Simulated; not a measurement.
# Zr2Cl6, PBE: a self-consistent calculation at fixed positions

Program: an electronic-structure code (development build), plane waves with its own PAW datasets. The cell is a known structure type with other elements put in, at an estimated volume. It was generated, and needn't be a real material. It carries a charge of -2 e.

## Input

Lengths are in Å, energies in eV and positions fractional. Keys for the starting density, mixing and convergence are left out.

```yaml
crystal:
  lattice:
    - [7.364685, 0.0, 0.0]
    - [-3.682343, 6.378006, 0.0]
    - [0.0, 0.0, 4.249737]
  atoms:
    - { symbol: Zr, position: [0.3333, 0.6667, 0.25] }
    - { symbol: Zr, position: [0.6666, 0.3333, 0.75] }
    - { symbol: Cl, position: [0.375, 0.292, 0.25] }
    - { symbol: Cl, position: [0.083, 0.375, 0.75] }
    - { symbol: Cl, position: [0.708, 0.083, 0.25] }
    - { symbol: Cl, position: [0.625, 0.708, 0.75] }
    - { symbol: Cl, position: [0.917, 0.625, 0.25] }
    - { symbol: Cl, position: [0.292, 0.917, 0.75] }
kpoints:
  mp_grid: { grid: [3, 3, 4], shift: [0.0, 0.0, 0.0] }
magnetization:
  spin_polarized: false
scf:
  occupations: { method: fermi_dirac }
  lower_state_search: "off"
hamiltonian:
  pseudopotentials: { kind: paw }
  xc: pbe
total_charge: -2
basis:
  ecutwfc: 420
```

## Result

- Free energy: -14839.6713 eV per cell, -1854.9589 eV per atom (its zero depends on the PAW datasets)
- Energy extrapolated to zero smearing: -14839.4882 eV per cell
- Valence electrons: 68
- k-points at the start of the run: 15
- Spin: not polarised

Electrons near each atom are the smooth valence density's integral over a sphere (radii in Å: Zr 1.40, Cl 1.28). The spheres may overlap, only waves up to 11 Å⁻¹ are summed, and the values aren't ionic charges.

| Atom | Electrons |
|---|---|
| Zr 1 | 9.93 |
| Zr 2 | 9.93 |
| Cl 3 | 6.27 |
| Cl 4 | 6.26 |
| Cl 5 | 6.27 |
| Cl 6 | 6.27 |
| Cl 7 | 6.27 |
| Cl 8 | 6.27 |

Long-wave Fourier components of the smooth valence density, as the integral over the cell of the density times exp(-iG·r), in electrons:

| h k l | d, Å | Re | Im |
|---|---|---|---|
| 0 1 0 | 6.378 | -11.1 | 0.00 |
| 1 -1 0 | 6.378 | -11.1 | 0.00 |
| 1 0 0 | 6.378 | -11.1 | 0.00 |
| 1 -2 0 | 3.682 | 3.69 | 0.00 |
| 1 1 0 | 3.682 | 3.69 | 0.00 |
| 2 -1 0 | 3.682 | 3.69 | 0.01 |
| 0 1 1 | 3.537 | 5.59 | 0.00 |
| 0 1 -1 | 3.537 | -5.59 | 0.00 |
| 1 -1 1 | 3.537 | 5.59 | 0.00 |
| 1 -1 -1 | 3.537 | -5.59 | 0.00 |
| 1 0 1 | 3.537 | -5.59 | 0.00 |
| 1 0 -1 | 3.537 | 5.59 | 0.00 |
| 0 2 0 | 3.189 | -9.06 | 0.00 |
| 2 -2 0 | 3.189 | -9.05 | 0.00 |

This state isn't known to be the ground state.
